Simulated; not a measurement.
# Ge6CaCo6, r2SCAN: a self-consistent calculation at fixed positions

Program: an electronic-structure code (development build), plane waves with its own PAW datasets. The cell is a known structure type with other elements put in, then strained and with its atoms displaced. It was generated, and needn't be a real material.

## Input

Lengths are in Å, energies in eV and positions fractional. Keys for the starting density, mixing and convergence are left out.

```yaml
crystal:
  lattice:
    - [2.596358, 4.546525, -0.054031]
    - [-2.712679, 4.613683, -0.057315]
    - [0.005066, -0.099178, 8.223251]
  atoms:
    - { symbol: Ge, position: [0.325046, 0.340772, 0.000747] }
    - { symbol: Ge, position: [0.657353, 0.666743, 0.996637] }
    - { symbol: Ge, position: [0.004275, 0.9908, 0.340683] }
    - { symbol: Ge, position: [0.00271, 0.008272, 0.654357] }
    - { symbol: Ca, position: [0.009414, 0.990474, 0.002049] }
    - { symbol: Co, position: [0.495461, 0.501947, 0.252511] }
    - { symbol: Co, position: [0.507961, 0.004982, 0.246422] }
    - { symbol: Co, position: [0.006474, 0.504781, 0.250319] }
    - { symbol: Co, position: [0.000127, 0.505834, 0.751022] }
    - { symbol: Co, position: [0.497578, 0.000939, 0.755218] }
    - { symbol: Co, position: [0.505001, 0.498159, 0.748183] }
    - { symbol: Ge, position: [0.336767, 0.34391, 0.497243] }
    - { symbol: Ge, position: [0.680892, 0.66575, 0.497692] }
kpoints:
  mp_grid: { grid: [4, 4, 3], shift: [0.5, 0.5, 0.5] }
magnetization:
  spin_polarized: false
scf:
  occupations: { method: cold, width: 0.0341 }
  lower_state_search: "off"
hamiltonian:
  pseudopotentials: { kind: paw }
  xc: r2scan
basis:
  ecutwfc: 500
```

## Result

- Free energy: -58428.1718 eV per cell, -4494.4748 eV per atom (its zero depends on the PAW datasets)
- Energy extrapolated to zero smearing: -58428.1713 eV per cell
- Valence electrons: 196
- k-points at the start of the run: 24
- Spin: not polarised

Electrons near each atom are the smooth valence density's integral over a sphere (radii in Å: Ge 1.40, Ca 1.40, Co 1.39). The spheres may overlap, only waves up to 11 Å⁻¹ are summed, and the values aren't ionic charges.

| Atom | Electrons |
|---|---|
| Ge 1 | 13.08 |
| Ge 2 | 13.06 |
| Ge 3 | 12.87 |
| Ge 4 | 12.83 |
| Ca 5 | 8.54 |
| Co 6 | 16.72 |
| Co 7 | 16.68 |
| Co 8 | 16.74 |
| Co 9 | 16.72 |
| Co 10 | 16.67 |
| Co 11 | 16.70 |
| Ge 12 | 12.95 |
| Ge 13 | 12.94 |

Long-wave Fourier components of the smooth valence density, as its integral over the cell times exp(-iG·r), in electrons:

| h k l | d, Å | Re | Im |
|---|---|---|---|
| 0 0 1 | 8.221 | -4.97 | -0.55 |
| 0 1 0 | 4.643 | -23.4 | 1.64 |
| 1 1 0 | 4.578 | -21.5 | 2.82 |
| 1 0 0 | 4.542 | -21.5 | -1.06 |
| 0 0 2 | 4.111 | -43.2 | 1.31 |
| 0 1 -1 | 4.066 | -4.67 | 0.48 |
| 1 1 -1 | 4.042 | -9.72 | -0.73 |
| 0 1 1 | 4.021 | -3.39 | 0.13 |
| 1 0 -1 | 3.995 | -5.61 | -1.11 |
| 1 1 1 | 3.959 | -2.69 | -1.26 |
| 1 0 1 | 3.957 | -7.30 | -1.54 |
| 0 1 -2 | 3.098 | 4.57 | 1.41 |
| 1 1 -2 | 3.096 | 5.03 | -0.42 |
| 1 0 -2 | 3.065 | 4.81 | 0.87 |

This state isn't known to be the ground state.
